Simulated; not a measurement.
# SnN2O6Mg, PBE: a self-consistent calculation at fixed positions

Program: an electronic-structure code (development build), plane waves with its own PAW datasets. The cell is a known structure type with other elements put in, at an estimated volume. It was generated, and needn't be a real material.

## Input

Lengths are in Å, energies in eV and positions fractional. Keys for the starting density, mixing and convergence are left out.

```yaml
crystal:
  lattice:
    - [2.39957, 4.156175, 0.0]
    - [-2.39957, 4.156175, 0.0]
    - [-2.39957, 1.385388, 5.074089]
  atoms:
    - { symbol: Sn, position: [0.5, 0.0, 0.5] }
    - { symbol: "N", position: [0.27, 0.46, 0.81] }
    - { symbol: "N", position: [0.73, 0.54, 0.19] }
    - { symbol: O, position: [0.524, 0.243, 0.735] }
    - { symbol: O, position: [0.233, 0.789, 0.735] }
    - { symbol: O, position: [0.978, 0.498, 0.735] }
    - { symbol: O, position: [0.476, 0.757, 0.265] }
    - { symbol: O, position: [0.767, 0.211, 0.265] }
    - { symbol: O, position: [0.022, 0.502, 0.265] }
    - { symbol: Mg, position: [0.0, 0.0, 0.0] }
kpoints:
  mp_grid: { grid: [5, 5, 4], shift: [0.0, 0.0, 0.5] }
magnetization:
  spin_polarized: false
scf:
  occupations: { method: fermi_dirac, width: 0.0168 }
  lower_state_search: "off"
hamiltonian:
  pseudopotentials: { kind: paw }
  xc: pbe
basis:
  ecutwfc: 420
```

## Result

- Free energy: -12111.4513 eV per cell, -1211.1451 eV per atom (its zero depends on the PAW datasets)
- Energy extrapolated to zero smearing: -12111.4510 eV per cell
- Valence electrons: 70
- k-points at the start of the run: 50
- Spin: not polarised

Electrons near each atom are the smooth valence density's integral over a sphere (radii in Å: Sn 1.40, N 1.02, O 0.95, Mg 1.40). The spheres may overlap, only waves up to 11 Å⁻¹ are summed, and the values aren't ionic charges.

| Atom | Electrons |
|---|---|
| Sn 1 | 12.30 |
| N 2 | 5.88 |
| N 3 | 5.88 |
| O 4 | 5.89 |
| O 5 | 5.89 |
| O 6 | 5.89 |
| O 7 | 5.89 |
| O 8 | 5.89 |
| O 9 | 5.89 |
| Mg 10 | 9.16 |

Long-wave Fourier components of the smooth valence density, as its integral over the cell times exp(-iG·r), in electrons:

| h k l | d, Å | Re | Im |
|---|---|---|---|
| 0 0 1 | 5.074 | -2.40 | 0.00 |
| 0 1 1 | 4.009 | -1.83 | 0.00 |
| 1 0 0 | 4.009 | -1.83 | 0.00 |
| 1 1 0 | 4.009 | -1.83 | 0.00 |
| 0 1 0 | 3.648 | 3.12 | 0.00 |
| 1 0 -1 | 3.648 | 3.12 | 0.00 |
| 1 1 1 | 3.648 | 3.12 | 0.00 |
| 1 0 1 | 2.807 | 25.0 | 0.00 |
| 0 1 2 | 2.807 | 25.0 | 0.00 |
| 1 1 -1 | 2.807 | 25.0 | 0.00 |
| 0 0 2 | 2.537 | -12.5 | 0.00 |
| 0 1 -1 | 2.456 | -3.28 | 0.00 |
| 1 0 -2 | 2.456 | -3.28 | 0.00 |
| 1 1 2 | 2.456 | -3.28 | 0.00 |

This state isn't known to be the ground state.
